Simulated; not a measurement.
# Sr2O3Ni, a composed functional: a self-consistent calculation at fixed positions

Program: an electronic-structure code (development build), plane waves with its own PAW datasets. The cell is a known structure type with other elements put in, at an estimated volume. It was generated, and needn't be a real material.

## Input

Lengths are in Å, energies in eV and positions fractional. Keys for the starting density, mixing and convergence are left out.

```yaml
crystal:
  lattice:
    - [2.47083, 2.531473, 0.0]
    - [2.47083, -2.531473, 0.0]
    - [1.563699, 0.0, -11.056316]
  atoms:
    - { symbol: Sr, position: [0.433, 0.433, 0.728] }
    - { symbol: Sr, position: [0.567, 0.567, 0.272] }
    - { symbol: O, position: [0.0, 0.0, 0.657] }
    - { symbol: O, position: [0.0, 0.0, 0.343] }
    - { symbol: Ni, position: [0.0, 0.0, 0.5], spin: 2.0 }
    - { symbol: O, position: [0.5, 0.5, 0.5] }
kpoints:
  mp_grid: { grid: [5, 5, 2], shift: [0, 0, 0] }
magnetization:
  spin_polarized: true
scf:
  occupations: { method: fermi_dirac }
hamiltonian:
  pseudopotentials: { kind: paw }
  xc:
    exchange: pbe
    correlation: pbe
    exx: { coeff: 0.352, omega: 0.253 }
basis:
  ecutwfc: 420
```

## Result

- Free energy: -14636.5045 eV per cell, -2439.4174 eV per atom (its zero depends on the PAW datasets)
- Energy extrapolated to zero smearing: -14636.4877 eV per cell
- Valence electrons: 56
- k-points at the start of the run: 18
- Spin: collinear
- Total spin moment of the cell: about 1.4 μB

Electrons near each atom are the smooth valence density's integral over a sphere (radii in Å: Sr 1.40, O 0.95, Ni 1.38). The spheres may overlap, only waves up to 11 Å⁻¹ are summed, and the values aren't ionic charges. The spin moments are the program's own, from other spheres that don't overlap.

| Atom | Electrons | Spin moment, μB |
|---|---|---|
| Sr 1 | 8.07 | 0.00 |
| Sr 2 | 8.07 | 0.00 |
| O 3 | 5.76 | -0.04 |
| O 4 | 5.76 | -0.04 |
| Ni 5 | 17.97 | 1.50 |
| O 6 | 5.52 | -0.21 |

Long-wave Fourier components of the smooth valence density, as its integral over the cell times exp(-iG·r), in electrons:

| h k l | d, Å | Re | Im |
|---|---|---|---|
| 0 0 1 | 11.056 | -32.7 | 0.00 |
| 0 0 2 | 5.528 | 2.96 | 0.00 |
| 0 0 3 | 3.685 | -4.47 | 0.00 |
| 0 1 0 | 3.518 | 9.41 | 0.00 |
| 1 0 0 | 3.518 | 9.41 | 0.00 |
| 0 1 1 | 3.455 | -9.03 | 0.00 |
| 1 0 1 | 3.455 | -9.03 | 0.00 |
| 0 1 -1 | 3.259 | -17.2 | 0.00 |
| 1 0 -1 | 3.259 | -17.2 | 0.00 |
| 0 1 2 | 3.114 | 12.6 | 0.00 |
| 1 0 2 | 3.114 | 12.6 | 0.00 |
| 0 1 -2 | 2.841 | 13.8 | 0.00 |
| 1 0 -2 | 2.841 | 13.8 | 0.00 |
| 0 0 4 | 2.764 | 18.5 | 0.00 |

This state isn't known to be the ground state.
